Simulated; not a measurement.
# Ti2O6Th, r2SCAN: a self-consistent calculation at fixed positions

Program: an electronic-structure code (development build), plane waves with its own PAW datasets. The cell matches entry 2310475 of the Crystallography Open Database, at 0.977 times its volume per atom.

## Input

Lengths are in Å, energies in eV and positions fractional. Keys for the starting density, mixing and convergence are left out.

```yaml
crystal:
  lattice:
    - [0.0, 3.794445, 0.0]
    - [4.873043, -1.897222, 0.0]
    - [-1.505355, 1.897222, -6.115694]
  atoms:
    - { symbol: Ti, position: [0.822, 0.2495, 0.6055] }
    - { symbol: Ti, position: [0.178, 0.7505, 0.3945] }
    - { symbol: O, position: [0.298, 0.185, 0.589] }
    - { symbol: O, position: [0.702, 0.815, 0.411] }
    - { symbol: Th, position: [0.0, 0.0, 0.0] }
    - { symbol: O, position: [0.974, 0.634, 0.686] }
    - { symbol: O, position: [0.026, 0.366, 0.314] }
    - { symbol: O, position: [0.66, 0.203, 0.883] }
    - { symbol: O, position: [0.34, 0.797, 0.117] }
kpoints:
  mp_grid: { grid: [5, 4, 3], shift: [0.5, 0.5, 0.0] }
magnetization:
  spin_polarized: false
scf:
  occupations: { method: fermi_dirac }
  lower_state_search: "off"
hamiltonian:
  pseudopotentials: { kind: paw }
  xc: r2scan
basis:
  ecutwfc: 500
```

## Result

- Free energy: -21681.3713 eV per cell, -2409.0413 eV per atom (its zero depends on the PAW datasets)
- Energy extrapolated to zero smearing: -21681.3713 eV per cell
- Valence electrons: 72
- k-points at the start of the run: 30
- Spin: not polarised

Electrons near each atom are the smooth valence density's integral over a sphere (radii in Å: Ti 1.40, O 0.95, Th 1.40). The spheres may overlap, only waves up to 11 Å⁻¹ are summed, and the values aren't ionic charges.

| Atom | Electrons |
|---|---|
| Ti 1 | 12.28 |
| Ti 2 | 12.28 |
| O 3 | 5.80 |
| O 4 | 5.80 |
| Th 5 | 8.59 |
| O 6 | 5.82 |
| O 7 | 5.82 |
| O 8 | 5.83 |
| O 9 | 5.83 |

Long-wave Fourier components of the smooth valence density, as its integral over the cell times exp(-iG·r), in electrons:

| h k l | d, Å | Re | Im |
|---|---|---|---|
| 0 0 1 | 6.116 | -13.0 | 0.00 |
| 0 1 0 | 4.732 | 7.40 | 0.00 |
| 0 1 -1 | 4.269 | -7.62 | 0.00 |
| 1 0 0 | 3.467 | 13.3 | 0.00 |
| 1 -1 1 | 3.467 | 13.3 | 0.00 |
| 0 1 1 | 3.373 | 19.9 | 0.00 |
| 1 0 1 | 3.307 | -16.3 | 0.00 |
| 1 -1 0 | 3.307 | -16.3 | 0.00 |
| 0 0 2 | 3.058 | 6.00 | 0.00 |
| 0 1 -2 | 2.904 | 17.1 | 0.00 |
| 1 0 -1 | 2.791 | 3.38 | 0.00 |
| 1 -1 2 | 2.791 | 3.38 | 0.00 |
| 1 0 2 | 2.555 | -4.91 | 0.00 |
| 1 -1 -1 | 2.555 | -4.91 | 0.00 |

This state isn't known to be the ground state.
